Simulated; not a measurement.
# Ge2Pt4, r2SCAN: a self-consistent calculation at fixed positions

Program: an electronic-structure code (development build), plane waves with its own PAW datasets. The cell is a known structure type with other elements put in, at an estimated volume. It was generated, and needn't be a real material.

## Input

Lengths are in Å, energies in eV and positions fractional. Keys for the starting density, mixing and convergence are left out.

```yaml
crystal:
  lattice:
    - [5.07623, 0.0, 0.0]
    - [0.0, 5.07623, 0.0]
    - [0.0, 0.0, 3.296796]
  atoms:
    - { symbol: Ge, position: [0.0, 0.0, 0.0] }
    - { symbol: Ge, position: [0.5, 0.5, 0.5] }
    - { symbol: Pt, position: [0.30604, 0.30604, 0.0] }
    - { symbol: Pt, position: [0.19396, 0.80604, 0.5] }
    - { symbol: Pt, position: [0.69396, 0.69396, 0.0] }
    - { symbol: Pt, position: [0.80604, 0.19396, 0.5] }
kpoints:
  mp_grid: { grid: [4, 4, 6], shift: [0.0, 0.0, 0.0] }
magnetization:
  spin_polarized: false
scf:
  occupations: { method: gaussian, width: 0.0609 }
  lower_state_search: "off"
hamiltonian:
  pseudopotentials: { kind: paw }
  xc: r2scan
basis:
  ecutwfc: 500
```

## Result

- Free energy: -58745.4936 eV per cell, -9790.9156 eV per atom (its zero depends on the PAW datasets)
- Energy extrapolated to zero smearing: -58745.4922 eV per cell
- Valence electrons: 100
- k-points at the start of the run: 24
- Spin: not polarised

Electrons near each atom are the smooth valence density's integral over a sphere (radii in Å: Ge 1.40, Pt 1.40). The spheres may overlap, only waves up to 11 Å⁻¹ are summed, and the values aren't ionic charges.

| Atom | Electrons |
|---|---|
| Ge 1 | 15.67 |
| Ge 2 | 15.67 |
| Pt 3 | 17.68 |
| Pt 4 | 17.68 |
| Pt 5 | 17.68 |
| Pt 6 | 17.68 |

Long-wave Fourier components of the smooth valence density, as its integral over the cell times exp(-iG·r), in electrons:

| h k l | d, Å | Re | Im |
|---|---|---|---|
| 1 1 0 | 3.589 | 27.1 | 0.00 |
| 1 -1 0 | 3.589 | 27.1 | 0.00 |
| 0 1 1 | 2.765 | 4.57 | 0.00 |
| 0 1 -1 | 2.765 | 4.57 | 0.00 |
| 1 0 1 | 2.765 | 4.57 | 0.00 |
| 1 0 -1 | 2.765 | 4.57 | 0.00 |
| 0 2 0 | 2.538 | -10.2 | 0.00 |
| 2 0 0 | 2.538 | -10.2 | 0.00 |
| 1 1 1 | 2.428 | -30.5 | 0.00 |
| 1 1 -1 | 2.428 | -30.5 | 0.00 |
| 1 -1 1 | 2.428 | 30.5 | 0.00 |
| 1 -1 -1 | 2.428 | 30.5 | 0.00 |
| 1 2 0 | 2.270 | 19.2 | 0.00 |
| 1 -2 0 | 2.270 | -19.2 | 0.00 |

This state isn't known to be the ground state.
